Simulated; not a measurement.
# KMgF3, BLYP: a self-consistent calculation at fixed positions

Program: an electronic-structure code (development build), plane waves with its own PAW datasets. The cell is a known structure type with other elements put in, at an estimated volume, with no exact symmetry. It was generated, and needn't be a real material.

## Input

Lengths are in Å, energies in eV and positions fractional. Keys for the starting density, mixing and convergence are left out.

```yaml
crystal:
  lattice:
    - [3.93640475, 0.00013948, -0.00377187]
    - [0.00013948, 3.93701806, -0.00051142]
    - [-0.00377187, -0.00051142, 3.92893224]
  atoms:
    - { symbol: K, position: [0.503632, 0.453132, 0.530447] }
    - { symbol: Mg, position: [0.99498, 0.94457, 0.967113] }
    - { symbol: F, position: [0.458793, 0.995879, 0.017265] }
    - { symbol: F, position: [0.97523, 0.461898, 0.990063] }
    - { symbol: F, position: [0.981873, 0.988234, 0.5096] }
kpoints:
  mp_grid: { grid: [5, 5, 5], shift: [0.5, 0.5, 0.0] }
magnetization:
  spin_polarized: false
scf:
  occupations: { method: fermi_dirac, width: 0.0142 }
  lower_state_search: "off"
hamiltonian:
  pseudopotentials: { kind: paw }
  xc: blyp
basis:
  ecutwfc: 420
```

## Result

- Free energy: -5910.8728 eV per cell, -1182.1746 eV per atom (its zero depends on the PAW datasets)
- Energy extrapolated to zero smearing: -5910.8728 eV per cell
- Valence electrons: 40
- k-points at the start of the run: 63
- Spin: not polarised

Electrons near each atom are the smooth valence density's integral over a sphere (radii in Å: K 1.40, Mg 1.40, F 0.96). The spheres may overlap, only waves up to 11 Å⁻¹ are summed, and the values aren't ionic charges.

| Atom | Electrons |
|---|---|
| K 1 | 7.90 |
| Mg 2 | 10.36 |
| F 3 | 6.78 |
| F 4 | 6.78 |
| F 5 | 6.79 |

Long-wave Fourier components of the smooth valence density, as its integral over the cell times exp(-iG·r), in electrons:

| h k l | d, Å | Re | Im |
|---|---|---|---|
| 0 1 0 | 3.937 | 7.77 | 0.01 |
| 1 0 0 | 3.936 | 7.91 | 0.45 |
| 0 0 1 | 3.929 | 7.73 | 2.89 |
| 1 1 0 | 2.784 | 6.12 | 1.25 |
| 1 -1 0 | 2.784 | 5.84 | -4.21 |
| 1 0 -1 | 2.784 | 6.49 | -2.79 |
| 0 1 -1 | 2.781 | 5.72 | 2.22 |
| 0 1 1 | 2.781 | 5.41 | 2.03 |
| 1 0 1 | 2.778 | 5.88 | 0.69 |
| 1 1 -1 | 2.273 | -10.1 | -4.96 |
| 1 -1 -1 | 2.273 | -11.6 | -4.03 |
| 1 -1 1 | 2.270 | -10.7 | 0.71 |
| 1 1 1 | 2.270 | -11.6 | -0.24 |
| 0 2 0 | 1.968 | 18.2 | 7.87 |

This state isn't known to be the ground state.
